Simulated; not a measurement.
# Eu3SnF6, PBE: a self-consistent calculation at fixed positions

Program: an electronic-structure code (development build), plane waves with its own PAW datasets. The cell is a known structure type with other elements put in, then strained and with its atoms displaced. It was generated, and needn't be a real material.

## Input

Lengths are in Å, energies in eV and positions fractional. Keys for the starting density, mixing and convergence are left out.

```yaml
crystal:
  lattice:
    - [-0.024569, 4.509906, 4.613486]
    - [4.459828, 0.093917, 4.495]
    - [4.469004, 4.400596, 0.084741]
  atoms:
    - { symbol: Eu, position: [0.734718, 0.753823, 0.749437] }
    - { symbol: Eu, position: [0.24261, 0.238988, 0.267694] }
    - { symbol: Eu, position: [0.004474, 0.010893, 0.022027] }
    - { symbol: Sn, position: [0.512872, 0.495273, 0.496851] }
    - { symbol: F, position: [0.292565, 0.669151, 0.748527] }
    - { symbol: F, position: [0.711552, 0.294453, 0.708555] }
    - { symbol: F, position: [0.703367, 0.291044, 0.301285] }
    - { symbol: F, position: [0.308908, 0.687721, 0.299063] }
    - { symbol: F, position: [0.699084, 0.70172, 0.299212] }
    - { symbol: F, position: [0.292822, 0.290658, 0.710156] }
kpoints:
  mp_grid: { grid: [4, 4, 4], shift: [0.0, 0.0, 0.5] }
magnetization:
  spin_polarized: false
scf:
  occupations: { method: fermi_dirac }
  lower_state_search: "off"
hamiltonian:
  pseudopotentials: { kind: paw }
  xc: pbe
basis:
  ecutwfc: 420
```

## Result

- Free energy: -37152.1581 eV per cell, -3715.2158 eV per atom (its zero depends on the PAW datasets)
- Energy extrapolated to zero smearing: -37150.7808 eV per cell
- Valence electrons: 107
- k-points at the start of the run: 32
- Spin: not polarised

Electrons near each atom are the smooth valence density's integral over a sphere (radii in Å: Eu 1.40, Sn 1.40, F 0.96). The spheres may overlap, only waves up to 11 Å⁻¹ are summed, and the values aren't ionic charges.

| Atom | Electrons |
|---|---|
| Eu 1 | 14.77 |
| Eu 2 | 14.77 |
| Eu 3 | 14.81 |
| Sn 4 | 14.68 |
| F 5 | 6.76 |
| F 6 | 6.82 |
| F 7 | 6.85 |
| F 8 | 6.86 |
| F 9 | 6.85 |
| F 10 | 6.77 |

Long-wave Fourier components of the smooth valence density, as its integral over the cell times exp(-iG·r), in electrons:

| h k l | d, Å | Re | Im |
|---|---|---|---|
| 1 0 0 | 5.252 | -9.30 | 0.54 |
| 1 1 1 | 5.214 | -7.33 | -2.72 |
| 0 0 1 | 5.083 | -8.53 | -1.45 |
| 0 1 0 | 5.070 | -8.82 | -2.13 |
| 1 1 0 | 4.508 | 12.1 | -3.06 |
| 0 1 1 | 4.477 | 11.8 | -0.72 |
| 1 0 1 | 4.405 | 12.1 | -4.10 |
| 2 1 1 | 3.225 | 31.3 | -0.94 |
| 1 0 -1 | 3.188 | 30.6 | 0.19 |
| 1 2 1 | 3.165 | 31.3 | -2.87 |
| 1 -1 0 | 3.145 | 32.1 | 2.53 |
| 1 1 2 | 3.135 | 29.4 | -1.88 |
| 0 1 -1 | 3.081 | 29.9 | 4.05 |
| 2 1 0 | 2.752 | 4.77 | 0.40 |

This state isn't known to be the ground state.
